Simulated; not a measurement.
# Dy2O8K6, r2SCAN: a self-consistent calculation at fixed positions

Program: an electronic-structure code (development build), plane waves with its own PAW datasets. The cell is a known structure type with other elements put in, at an estimated volume. It was generated, and needn't be a real material.

## Input

Lengths are in Å, energies in eV and positions fractional. Keys for the starting density, mixing and convergence are left out.

```yaml
crystal:
  lattice:
    - [5.85325, 0.0, 0.0]
    - [0.0, 6.657162, 0.0]
    - [-1.816506, 0.0, 5.15997]
  atoms:
    - { symbol: Dy, position: [0.5, 0.86977, 0.25] }
    - { symbol: Dy, position: [0.5, 0.13023, 0.75] }
    - { symbol: O, position: [0.2733, 0.3322, 0.5407] }
    - { symbol: O, position: [0.7267, 0.3322, 0.9593] }
    - { symbol: O, position: [0.7267, 0.6678, 0.4593] }
    - { symbol: O, position: [0.2733, 0.6678, 0.0407] }
    - { symbol: O, position: [0.3045, 0.0986, 0.0005] }
    - { symbol: O, position: [0.6955, 0.0986, 0.4995] }
    - { symbol: O, position: [0.6955, 0.9014, 0.9995] }
    - { symbol: O, position: [0.3045, 0.9014, 0.5005] }
    - { symbol: K, position: [0.5, 0.3832, 0.25] }
    - { symbol: K, position: [0.5, 0.6168, 0.75] }
    - { symbol: K, position: [0.0, 0.1253, 0.25] }
    - { symbol: K, position: [0.0, 0.8747, 0.75] }
    - { symbol: K, position: [0.0, 0.6099, 0.25] }
    - { symbol: K, position: [0.0, 0.3901, 0.75] }
kpoints:
  mp_grid: { grid: [3, 3, 4], shift: [0.5, 0.0, 0.5] }
magnetization:
  spin_polarized: false
scf:
  occupations: { method: fermi_dirac }
  lower_state_search: standard
hamiltonian:
  pseudopotentials: { kind: paw }
  xc: r2scan
basis:
  ecutwfc: 500
```

## Result

- Free energy: -35034.0265 eV per cell, -2189.6267 eV per atom (its zero depends on the PAW datasets)
- Energy extrapolated to zero smearing: -35033.9012 eV per cell
- Valence electrons: 142
- k-points at the start of the run: 12
- Spin: not polarised

Electrons near each atom are the smooth valence density's integral over a sphere (radii in Å: Dy 1.40, O 0.95, K 1.40). The spheres may overlap, only waves up to 11 Å⁻¹ are summed, and the values aren't ionic charges.

| Atom | Electrons |
|---|---|
| Dy 1 | 18.93 |
| Dy 2 | 18.93 |
| O 3 | 5.77 |
| O 4 | 5.77 |
| O 5 | 5.77 |
| O 6 | 5.77 |
| O 7 | 5.75 |
| O 8 | 5.75 |
| O 9 | 5.75 |
| O 10 | 5.75 |
| K 11 | 8.23 |
| K 12 | 8.23 |
| K 13 | 8.21 |
| K 14 | 8.21 |
| K 15 | 8.12 |
| K 16 | 8.12 |

Long-wave Fourier components of the smooth valence density, as its integral over the cell times exp(-iG·r), in electrons:

| h k l | d, Å | Re | Im |
|---|---|---|---|
| 0 1 0 | 6.657 | 19.1 | 0.00 |
| 1 0 0 | 5.521 | -30.1 | 0.00 |
| 1 1 0 | 4.250 | -16.2 | 0.00 |
| 1 -1 0 | 4.250 | -16.2 | 0.00 |
| 0 1 1 | 4.078 | 17.0 | 0.00 |
| 0 1 -1 | 4.078 | -17.0 | 0.00 |
| 1 1 -1 | 3.790 | 20.6 | 0.00 |
| 1 -1 -1 | 3.790 | -20.6 | 0.00 |
| 0 2 0 | 3.329 | -2.29 | 0.00 |
| 1 1 1 | 2.933 | -7.26 | 0.00 |
| 1 -1 1 | 2.933 | 7.26 | 0.00 |
| 1 2 0 | 2.851 | 1.75 | 0.00 |
| 1 -2 0 | 2.851 | 1.75 | 0.00 |
| 0 2 1 | 2.797 | 10.4 | 0.00 |

This state isn't known to be the ground state.
